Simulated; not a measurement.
# Tm2Co4, PBE: a self-consistent calculation at fixed positions

Program: an electronic-structure code (development build), plane waves with its own PAW datasets. The cell is a slab in vacuum. It was generated, and needn't be a real material.

## Input

Lengths are in Å, energies in eV and positions fractional. Keys for the starting density, mixing and convergence are left out.

```yaml
crystal:
  lattice:
    - [5.110456, 0.0, 0.0]
    - [0.004671, -7.195183, 0.0]
    - [0.0, 0.0, 13.340549]
  atoms:
    - { symbol: Tm, position: [0.145034, 0.133238, 0.040556] }
    - { symbol: Tm, position: [0.62559, 0.382946, 0.046683] }
    - { symbol: Co, position: [0.370021, 0.745255, 0.047367] }
    - { symbol: Co, position: [0.121582, 0.519159, 0.142852] }
    - { symbol: Co, position: [0.611751, 0.008872, 0.145609] }
    - { symbol: Co, position: [0.877798, 0.750255, 0.054891] }
kpoints:
  mp_grid: { grid: [4, 3, 1], shift: [0.5, 0.0, 0.0] }
magnetization:
  spin_polarized: false
scf:
  occupations: { method: fermi_dirac }
  lower_state_search: "off"
hamiltonian:
  pseudopotentials: { kind: paw }
  xc: pbe
basis:
  ecutwfc: 420
```

## Result

- Free energy: -46317.7986 eV per cell, -7719.6331 eV per atom (its zero depends on the PAW datasets)
- Energy extrapolated to zero smearing: -46317.1290 eV per cell
- Valence electrons: 114
- k-points at the start of the run: 6
- Spin: not polarised

Electrons near each atom are the smooth valence density's integral over a sphere (radii in Å: Tm 1.40, Co 1.39). The spheres may overlap, only waves up to 11 Å⁻¹ are summed, and the values aren't ionic charges.

| Atom | Electrons |
|---|---|
| Tm 1 | 20.88 |
| Tm 2 | 20.89 |
| Co 3 | 16.32 |
| Co 4 | 16.26 |
| Co 5 | 16.16 |
| Co 6 | 16.33 |

Long-wave Fourier components of the smooth valence density, as its integral over the cell times exp(-iG·r), in electrons:

| h k l | d, Å | Re | Im |
|---|---|---|---|
| 0 0 1 | 13.341 | 95.4 | -49.1 |
| 0 1 0 | 7.195 | -1.88 | 3.53 |
| 0 0 2 | 6.670 | 53.5 | -71.8 |
| 0 1 1 | 6.333 | 0.89 | 3.48 |
| 0 1 -1 | 6.333 | -4.62 | 1.82 |
| 1 0 0 | 5.111 | -1.90 | -2.79 |
| 0 1 2 | 4.892 | 2.92 | 2.33 |
| 0 1 -2 | 4.892 | -5.97 | -1.46 |
| 1 0 1 | 4.772 | -1.49 | -1.92 |
| 1 0 -1 | 4.772 | -1.45 | -3.76 |
| 0 0 3 | 4.447 | 15.6 | -64.2 |
| 1 1 0 | 4.168 | -3.70 | 2.83 |
| 1 -1 0 | 4.165 | -4.02 | -2.58 |
| 1 0 2 | 4.057 | -0.76 | -1.81 |

This state isn't known to be the ground state.
